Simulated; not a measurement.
# Se10Tl2B2, r2SCAN: a self-consistent calculation at fixed positions

Program: an electronic-structure code (development build), plane waves with its own PAW datasets. The cell is a known structure type with other elements put in, then strained and with its atoms displaced. It was generated, and needn't be a real material.

## Input

Lengths are in Å, energies in eV and positions fractional. Keys for the starting density, mixing and convergence are left out.

```yaml
crystal:
  lattice:
    - [8.616628, -0.180416, -0.245282]
    - [-0.180416, 8.085529, 0.167398]
    - [-0.146872, 0.100236, 4.9519]
  atoms:
    - { symbol: Se, position: [0.318616, 0.567464, 0.20535] }
    - { symbol: Se, position: [0.91395, 0.304306, 0.147195] }
    - { symbol: Se, position: [0.182053, 0.899486, 0.198491] }
    - { symbol: Se, position: [0.583641, 0.197034, 0.205581] }
    - { symbol: Se, position: [0.666703, 0.410572, 0.766852] }
    - { symbol: Se, position: [0.076898, 0.703943, 0.808149] }
    - { symbol: Se, position: [0.835628, 0.094817, 0.786267] }
    - { symbol: Se, position: [0.39601, 0.815635, 0.834337] }
    - { symbol: Se, position: [0.263523, 0.252759, 0.7515] }
    - { symbol: Se, position: [0.748172, 0.772287, 0.24149] }
    - { symbol: Tl, position: [0.250042, 0.260303, 0.171353] }
    - { symbol: Tl, position: [0.755678, 0.751224, 0.810089] }
    - { symbol: B, position: [0.233934, 0.758029, 0.032824] }
    - { symbol: B, position: [0.743596, 0.253098, 0.988133] }
kpoints:
  mp_grid: { grid: [2, 3, 4], shift: [0.0, 0.5, 0.0] }
magnetization:
  spin_polarized: false
scf:
  occupations: { method: fermi_dirac }
  lower_state_search: "off"
hamiltonian:
  pseudopotentials: { kind: paw }
  xc: r2scan
basis:
  ecutwfc: 500
```

## Result

- Free energy: -77994.5513 eV per cell, -5571.0394 eV per atom (its zero depends on the PAW datasets)
- Energy extrapolated to zero smearing: -77994.3437 eV per cell
- Valence electrons: 192
- k-points at the start of the run: 14
- Spin: not polarised

Electrons near each atom are the smooth valence density's integral over a sphere (radii in Å: Se 1.40, Tl 1.40, B 1.15). The spheres may overlap, only waves up to 11 Å⁻¹ are summed, and the values aren't ionic charges.

| Atom | Electrons |
|---|---|
| Se 1 | 15.19 |
| Se 2 | 15.39 |
| Se 3 | 15.59 |
| Se 4 | 15.12 |
| Se 5 | 15.22 |
| Se 6 | 15.28 |
| Se 7 | 15.12 |
| Se 8 | 15.16 |
| Se 9 | 15.39 |
| Se 10 | 15.27 |
| Tl 11 | 11.69 |
| Tl 12 | 11.55 |
| B 13 | 5.15 |
| B 14 | 4.49 |

Long-wave Fourier components of the smooth valence density, as its integral over the cell times exp(-iG·r), in electrons:

| h k l | d, Å | Re | Im |
|---|---|---|---|
| 1 0 0 | 8.600 | 0.49 | -2.22 |
| 0 1 0 | 8.075 | 0.99 | -1.70 |
| 1 -1 0 | 6.013 | -3.31 | -2.23 |
| 1 1 0 | 5.769 | 15.5 | 6.53 |
| 0 0 1 | 4.943 | 49.9 | 1.54 |
| 1 0 -1 | 4.394 | 15.4 | -7.30 |
| 2 0 0 | 4.300 | -54.5 | 4.23 |
| 0 1 1 | 4.291 | -5.83 | 0.67 |
| 1 0 1 | 4.184 | -7.57 | -0.71 |
| 0 1 -1 | 4.144 | 7.80 | 1.02 |
| 0 2 0 | 4.038 | -62.9 | 10.2 |
| 1 -1 -1 | 3.954 | -19.6 | 2.17 |
| 2 -1 0 | 3.862 | -3.62 | 5.59 |
| 1 1 -1 | 3.772 | 5.48 | -6.43 |

This state isn't known to be the ground state.
